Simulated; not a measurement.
# PbSe, a composed functional: a self-consistent calculation at fixed positions

Program: an electronic-structure code (development build), plane waves with its own PAW datasets. The cell matches entry 9000002 of the Crystallography Open Database, at 0.982 times its volume per atom.

## Input

Lengths are in Å, energies in eV and positions fractional. Keys for the starting density, mixing and convergence are left out.

```yaml
crystal:
  lattice:
    - [0.0, 3.051233, 3.051233]
    - [3.051233, 0.0, 3.051233]
    - [3.051233, 3.051233, 0.0]
  atoms:
    - { symbol: Pb, position: [0.0, 0.0, 0.0] }
    - { symbol: Se, position: [0.5, 0.5, 0.5] }
kpoints:
  mp_grid: { grid: [3, 3, 3], shift: [0, 0, 0] }
magnetization:
  spin_polarized: false
scf:
  occupations: { method: fermi_dirac }
hamiltonian:
  pseudopotentials: { kind: paw }
  xc:
    exchange: pbe
    correlation: pbe
    exx: { coeff: 0.389, omega: 0.213 }
basis:
  ecutwfc: 420
```

## Result

The hybrid ran on the mesh above. Its free energy and density were then corrected to a 5×5×5 mesh, by adding the change that a PBE run showed between the two meshes.

- Free energy: -17384.6432 eV per cell, -8692.3216 eV per atom (its zero depends on the PAW datasets)
- Valence electrons: 30
- k-points at the start of the run: 4
- Spin: not polarised

Electrons near each atom are the smooth valence density's integral over a sphere (radii in Å: Pb 1.40, Se 1.40). The spheres may overlap, only waves up to 11 Å⁻¹ are summed, and the values aren't ionic charges.

| Atom | Electrons |
|---|---|
| Pb 1 | 11.82 |
| Se 2 | 14.98 |

Long-wave Fourier components of the smooth valence density, as its integral over the cell times exp(-iG·r), in electrons:

| h k l | d, Å | Re | Im |
|---|---|---|---|
| 0 0 1 | 3.523 | -3.40 | 0.00 |
| 0 1 0 | 3.523 | -3.40 | 0.00 |
| 1 0 0 | 3.523 | -3.40 | 0.00 |
| 1 1 1 | 3.523 | -3.40 | 0.00 |
| 0 1 1 | 3.051 | 18.6 | 0.00 |
| 1 0 1 | 3.051 | 18.6 | 0.00 |
| 1 1 0 | 3.051 | 18.6 | 0.00 |
| 0 1 -1 | 2.158 | 13.2 | 0.00 |
| 1 0 -1 | 2.158 | 13.2 | 0.00 |
| 1 1 2 | 2.158 | 13.2 | 0.00 |
| 1 2 1 | 2.158 | 13.2 | 0.00 |
| 1 -1 0 | 2.158 | 13.2 | 0.00 |
| 2 1 1 | 2.158 | 13.2 | 0.00 |
| 0 1 2 | 1.840 | -3.36 | 0.00 |

This state isn't known to be the ground state.
